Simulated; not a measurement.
# C2Ho2Cd2Te6Se, r2SCAN: a self-consistent calculation at fixed positions

Program: an electronic-structure code (development build), plane waves with its own PAW datasets. The cell is a crystal's, with a point defect. It was generated, and needn't be a real material.

## Input

Lengths are in Å, energies in eV and positions fractional. Keys for the starting density, mixing and convergence are left out.

```yaml
crystal:
  lattice:
    - [4.215307, 0.018206, 0.044246]
    - [2.073457, -7.997192, 0.008867]
    - [-0.116008, -0.018504, -11.174083]
  atoms:
    - { symbol: C, position: [0.239695, 0.511283, 0.742264] }
    - { symbol: C, position: [0.740897, 0.49697, 0.248672] }
    - { symbol: Ho, position: [0.489162, 0.99628, 0.499463] }
    - { symbol: Ho, position: [0.530974, 0.986653, 0.000202] }
    - { symbol: Cd, position: [0.029185, 0.917361, 0.250903] }
    - { symbol: Cd, position: [0.952958, 0.07959, 0.742239] }
    - { symbol: Te, position: [0.124026, 0.766935, 0.447389] }
    - { symbol: Te, position: [0.867366, 0.235558, 0.96022] }
    - { symbol: Te, position: [0.899489, 0.239112, 0.537884] }
    - { symbol: Te, position: [0.109291, 0.75717, 0.045678] }
    - { symbol: Te, position: [0.437811, 0.134265, 0.252282] }
    - { symbol: Te, position: [0.563818, 0.872307, 0.745245] }
    - { symbol: Se, position: [0.411725, 0.430796, 0.351645] }
kpoints:
  mp_grid: { grid: [5, 3, 2], shift: [0.5, 0.5, 0.0] }
magnetization:
  spin_polarized: false
scf:
  occupations: { method: fermi_dirac, width: 0.0308 }
  lower_state_search: standard
hamiltonian:
  pseudopotentials: { kind: paw }
  xc: r2scan
total_charge: 1
basis:
  ecutwfc: 500
```

## Result

- Free energy: -87142.4896 eV per cell, -6703.2684 eV per atom (its zero depends on the PAW datasets)
- Energy extrapolated to zero smearing: -87142.4101 eV per cell
- Valence electrons: 201
- k-points at the start of the run: 16
- Spin: not polarised

Electrons near each atom are the smooth valence density's integral over a sphere (radii in Å: C 1.06, Ho 1.40, Cd 1.40, Te 1.40, Se 1.40). The spheres may overlap, only waves up to 11 Å⁻¹ are summed, and the values aren't ionic charges.

| Atom | Electrons |
|---|---|
| C 1 | 2.78 |
| C 2 | 3.12 |
| Ho 3 | 19.06 |
| Ho 4 | 19.02 |
| Cd 5 | 19.01 |
| Cd 6 | 18.93 |
| Te 7 | 14.27 |
| Te 8 | 14.11 |
| Te 9 | 14.19 |
| Te 10 | 14.20 |
| Te 11 | 14.24 |
| Te 12 | 14.20 |
| Se 13 | 14.95 |

Long-wave Fourier components of the smooth valence density, as its integral over the cell times exp(-iG·r), in electrons:

| h k l | d, Å | Re | Im |
|---|---|---|---|
| 0 0 1 | 11.172 | -10.9 | -14.4 |
| 0 1 0 | 8.006 | 74.8 | -4.09 |
| 0 1 1 | 6.518 | 13.2 | 16.2 |
| 0 1 -1 | 6.498 | -1.15 | -5.72 |
| 0 0 2 | 5.586 | 9.23 | 12.3 |
| 0 1 2 | 4.588 | 5.49 | -10.2 |
| 0 1 -2 | 4.574 | -3.89 | 13.4 |
| 1 0 0 | 4.084 | 1.46 | -2.71 |
| 1 1 0 | 4.067 | 18.1 | 13.4 |
| 0 2 0 | 4.003 | 14.3 | 12.9 |
| 1 0 -1 | 3.862 | 29.6 | 2.84 |
| 1 1 -1 | 3.846 | -32.6 | 6.49 |
| 1 0 1 | 3.810 | -18.5 | 17.3 |
| 1 1 1 | 3.798 | 25.0 | -6.03 |

This state isn't known to be the ground state.
